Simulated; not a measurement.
# Hf4W8, a composed functional: a self-consistent calculation at fixed positions

Program: an electronic-structure code (development build), plane waves with its own PAW datasets. The cell is strained, with displaced atoms. It was generated, and needn't be a real material.

## Input

Lengths are in Å, energies in eV and positions fractional. Keys for the starting density, mixing and convergence are left out.

```yaml
crystal:
  lattice:
    - [-3.740625, 7.508476, 3.761726]
    - [3.747412, 0.004743, 3.759028]
    - [3.752221, 3.760069, -6.6e-05]
  atoms:
    - { symbol: Hf, position: [0.985304, 0.983579, 0.016072] }
    - { symbol: Hf, position: [0.497023, 0.51162, 0.008227] }
    - { symbol: Hf, position: [0.115013, 0.354108, 0.235878] }
    - { symbol: Hf, position: [0.607223, 0.858934, 0.276712] }
    - { symbol: W, position: [0.318992, 0.938978, 0.616042] }
    - { symbol: W, position: [0.80899, 0.430013, 0.627419] }
    - { symbol: W, position: [0.064479, 0.681343, 0.622385] }
    - { symbol: W, position: [0.557898, 0.17788, 0.626086] }
    - { symbol: W, position: [0.317522, 0.924353, 0.137925] }
    - { symbol: W, position: [0.802813, 0.437484, 0.1265] }
    - { symbol: W, position: [0.305591, 0.44262, 0.636746] }
    - { symbol: W, position: [0.805019, 0.926943, 0.615231] }
kpoints:
  mp_grid: { grid: [2, 4, 4], shift: [0.0, 0.0, 0.5] }
magnetization:
  spin_polarized: false
scf:
  occupations: { method: fermi_dirac, width: 0.0149 }
  lower_state_search: "off"
hamiltonian:
  pseudopotentials: { kind: paw }
  xc: { exchange: { rpbe: 0.63, slater: 0.37 }, correlation: lyp }
basis:
  ecutwfc: 420
```

## Result

- Free energy: -144414.6310 eV per cell, -12034.5526 eV per atom (its zero depends on the PAW datasets)
- Energy extrapolated to zero smearing: -144414.6284 eV per cell
- Valence electrons: 216
- k-points at the start of the run: 16
- Spin: not polarised

Electrons near each atom are the smooth valence density's integral over a sphere (radii in Å: Hf 1.40, W 1.40). The spheres may overlap, only waves up to 11 Å⁻¹ are summed, and the values aren't ionic charges.

| Atom | Electrons |
|---|---|
| Hf 1 | 23.99 |
| Hf 2 | 24.05 |
| Hf 3 | 24.00 |
| Hf 4 | 24.08 |
| W 5 | 12.85 |
| W 6 | 12.78 |
| W 7 | 12.78 |
| W 8 | 12.87 |
| W 9 | 12.85 |
| W 10 | 12.80 |
| W 11 | 12.86 |
| W 12 | 12.82 |

Long-wave Fourier components of the smooth valence density, as its integral over the cell times exp(-iG·r), in electrons:

| h k l | d, Å | Re | Im |
|---|---|---|---|
| 1 0 0 | 8.667 | -2.97 | 1.17 |
| 1 0 1 | 4.532 | 3.44 | -2.01 |
| 0 1 0 | 4.531 | 0.13 | 4.66 |
| 0 1 1 | 4.525 | -4.73 | -4.25 |
| 0 0 1 | 4.339 | 10.8 | -17.3 |
| 1 1 1 | 4.338 | 7.96 | 11.1 |
| 2 0 0 | 4.333 | 19.3 | -9.44 |
| 1 -1 0 | 4.331 | 12.8 | 17.0 |
| 1 1 0 | 3.760 | -0.61 | -5.25 |
| 2 0 1 | 3.756 | 1.90 | -4.00 |
| 1 -1 -1 | 3.748 | 3.01 | 4.30 |
| 2 1 1 | 3.450 | -1.36 | 8.84 |
| 1 0 -1 | 3.446 | 3.94 | -0.87 |
| 2 -1 0 | 3.439 | 5.06 | -0.27 |

This state isn't known to be the ground state.
